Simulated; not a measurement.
# S2Be2Nd2, PBE: a self-consistent calculation at fixed positions

Program: an electronic-structure code (development build), plane waves with its own PAW datasets. The cell is a known structure type with other elements put in, then strained and with its atoms displaced. It was generated, and needn't be a real material.

## Input

Lengths are in Å, energies in eV and positions fractional. Keys for the starting density, mixing and convergence are left out.

```yaml
crystal:
  lattice:
    - [3.806163, 0.000967, 0.037223]
    - [0.000967, 3.828831, -0.002257]
    - [0.065355, -0.003963, 6.763387]
  atoms:
    - { symbol: S, position: [0.266192, 0.24302, 0.653109] }
    - { symbol: S, position: [0.753654, 0.734993, 0.346047] }
    - { symbol: Be, position: [0.742579, 0.240497, 0.997116] }
    - { symbol: Be, position: [0.249332, 0.756285, 0.998266] }
    - { symbol: Nd, position: [0.24538, 0.260558, 0.232176] }
    - { symbol: Nd, position: [0.758188, 0.748171, 0.768339] }
kpoints:
  mp_grid: { grid: [5, 5, 3], shift: [0.5, 0.5, 0.5] }
magnetization:
  spin_polarized: false
scf:
  occupations: { method: gaussian, width: 0.042 }
  lower_state_search: "off"
hamiltonian:
  pseudopotentials: { kind: paw }
  xc: pbe
basis:
  ecutwfc: 420
```

## Result

- Free energy: -16649.9879 eV per cell, -2774.9980 eV per atom (its zero depends on the PAW datasets)
- Energy extrapolated to zero smearing: -16649.9721 eV per cell
- Valence electrons: 44
- k-points at the start of the run: 38
- Spin: not polarised

Electrons near each atom are the smooth valence density's integral over a sphere (radii in Å: S 1.32, Be 1.31, Nd 1.40). The spheres may overlap, only waves up to 11 Å⁻¹ are summed, and the values aren't ionic charges.

| Atom | Electrons |
|---|---|
| S 1 | 5.37 |
| S 2 | 5.38 |
| Be 3 | 2.14 |
| Be 4 | 2.14 |
| Nd 5 | 11.85 |
| Nd 6 | 11.87 |

Long-wave Fourier components of the smooth valence density, as its integral over the cell times exp(-iG·r), in electrons:

| h k l | d, Å | Re | Im |
|---|---|---|---|
| 0 0 1 | 6.762 | 0.14 | 0.03 |
| 0 1 0 | 3.829 | -0.76 | 0.01 |
| 1 0 0 | 3.806 | 0.35 | 0.01 |
| 0 0 2 | 3.381 | -15.2 | 0.09 |
| 1 0 1 | 3.344 | -9.48 | -0.13 |
| 0 1 -1 | 3.333 | 9.71 | -0.72 |
| 0 1 1 | 3.330 | -9.49 | 0.81 |
| 1 0 -1 | 3.289 | 9.66 | 0.18 |
| 1 1 0 | 2.700 | -14.7 | 0.43 |
| 1 -1 0 | 2.698 | 14.6 | -0.39 |
| 1 0 2 | 2.552 | -6.30 | 0.25 |
| 0 1 -2 | 2.536 | 6.30 | 0.17 |
| 0 1 2 | 2.533 | -5.36 | -0.21 |
| 1 -1 1 | 2.519 | -0.69 | 0.28 |

This state isn't known to be the ground state.
